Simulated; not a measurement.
# LaPd2Si2, PBE: a self-consistent calculation at fixed positions

Program: an electronic-structure code (development build), plane waves with its own PAW datasets. The cell is a known structure type with other elements put in, at an estimated volume. It was generated, and needn't be a real material.

## Input

Lengths are in Å, energies in eV and positions fractional. Keys for the starting density, mixing and convergence are left out.

```yaml
crystal:
  lattice:
    - [0.0, 4.290619, 0.0]
    - [4.290619, 0.0, 0.0]
    - [2.145309, 2.145309, -5.171672]
  atoms:
    - { symbol: La, position: [0.0, 0.0, 0.0] }
    - { symbol: Pd, position: [0.75, 0.25, 0.5] }
    - { symbol: Pd, position: [0.25, 0.75, 0.5] }
    - { symbol: Si, position: [0.375, 0.375, 0.25] }
    - { symbol: Si, position: [0.625, 0.625, 0.75] }
kpoints:
  mp_grid: { grid: [5, 5, 4], shift: [0.0, 0.0, 0.5] }
magnetization:
  spin_polarized: false
scf:
  occupations: { method: methfessel_paxton, width: 0.0483 }
  lower_state_search: "off"
hamiltonian:
  pseudopotentials: { kind: paw }
  xc: pbe
basis:
  ecutwfc: 420
```

## Result

- Free energy: -21471.9877 eV per cell, -4294.3975 eV per atom (its zero depends on the PAW datasets)
- Energy extrapolated to zero smearing: -21471.9875 eV per cell
- Valence electrons: 55
- k-points at the start of the run: 30
- Spin: not polarised

Electrons near each atom are the smooth valence density's integral over a sphere (radii in Å: La 1.40, Pd 1.40, Si 1.40). The spheres may overlap, only waves up to 11 Å⁻¹ are summed, and the values aren't ionic charges.

| Atom | Electrons |
|---|---|
| La 1 | 8.18 |
| Pd 2 | 17.44 |
| Pd 3 | 17.44 |
| Si 4 | 3.47 |
| Si 5 | 3.47 |

Long-wave Fourier components of the smooth valence density, as its integral over the cell times exp(-iG·r), in electrons:

| h k l | d, Å | Re | Im |
|---|---|---|---|
| 0 0 1 | 5.172 | -23.3 | 0.00 |
| 0 1 0 | 3.963 | 3.13 | 0.00 |
| 0 1 1 | 3.963 | 3.13 | 0.00 |
| 1 0 0 | 3.963 | 3.13 | 0.00 |
| 1 0 1 | 3.963 | 3.13 | 0.00 |
| 1 -1 0 | 3.034 | -17.3 | 0.00 |
| 1 1 1 | 3.034 | -17.3 | 0.00 |
| 0 1 2 | 2.688 | 4.23 | 0.00 |
| 0 1 -1 | 2.688 | 4.22 | 0.00 |
| 1 0 2 | 2.688 | 4.23 | 0.00 |
| 1 0 -1 | 2.688 | 4.22 | 0.00 |
| 1 -1 1 | 2.617 | 23.6 | 0.00 |
| 1 -1 -1 | 2.617 | 23.6 | 0.00 |
| 1 1 0 | 2.617 | 23.6 | 0.00 |

This state isn't known to be the ground state.
